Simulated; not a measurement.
# SrAuBi, PBE: a self-consistent calculation at fixed positions

Program: an electronic-structure code (development build), plane waves with its own PAW datasets. The cell is a known structure type with other elements put in, at an estimated volume. It was generated, and needn't be a real material.

## Input

Lengths are in Å, energies in eV and positions fractional. Keys for the starting density, mixing and convergence are left out.

```yaml
crystal:
  lattice:
    - [0.0, 3.53841, 3.53841]
    - [3.53841, 0.0, 3.53841]
    - [3.53841, 3.53841, 0.0]
  atoms:
    - { symbol: Sr, position: [0.0, 0.0, 0.0] }
    - { symbol: Au, position: [0.25, 0.25, 0.25] }
    - { symbol: Bi, position: [0.5, 0.5, 0.5] }
kpoints:
  mp_grid: { grid: [5, 5, 5], shift: [0.0, 0.0, 0.0] }
magnetization:
  spin_polarized: false
scf:
  occupations: { method: fermi_dirac, width: 0.0207 }
  lower_state_search: "off"
hamiltonian:
  pseudopotentials: { kind: paw }
  xc: pbe
basis:
  ecutwfc: 420
```

## Result

- Free energy: -29092.1956 eV per cell, -9697.3985 eV per atom (its zero depends on the PAW datasets)
- Energy extrapolated to zero smearing: -29092.1946 eV per cell
- Valence electrons: 44
- k-points at the start of the run: 10
- Spin: not polarised

Electrons near each atom are the smooth valence density's integral over a sphere (radii in Å: Sr 1.40, Au 1.40, Bi 1.40). The spheres may overlap, only waves up to 11 Å⁻¹ are summed, and the values aren't ionic charges.

| Atom | Electrons |
|---|---|
| Sr 1 | 8.11 |
| Au 2 | 17.87 |
| Bi 3 | 12.88 |

Long-wave Fourier components of the smooth valence density, as the integral over the cell of the density times exp(-iG·r), in electrons:

| h k l | d, Å | Re | Im |
|---|---|---|---|
| 0 0 1 | 4.086 | -4.12 | -14.6 |
| 0 1 0 | 4.086 | -4.12 | -14.6 |
| 1 0 0 | 4.086 | -4.12 | -14.6 |
| 1 1 1 | 4.086 | -4.12 | 14.6 |
| 0 1 1 | 3.538 | 1.46 | 0.00 |
| 1 0 1 | 3.538 | 1.46 | 0.00 |
| 1 1 0 | 3.538 | 1.46 | 0.00 |
| 0 1 -1 | 2.502 | 19.5 | 0.00 |
| 1 0 -1 | 2.502 | 19.5 | 0.00 |
| 1 1 2 | 2.502 | 19.5 | 0.00 |
| 1 2 1 | 2.502 | 19.5 | 0.00 |
| 1 -1 0 | 2.502 | 19.5 | 0.00 |
| 2 1 1 | 2.502 | 19.5 | 0.00 |
| 0 1 2 | 2.134 | -2.18 | 7.75 |

This state isn't known to be the ground state.
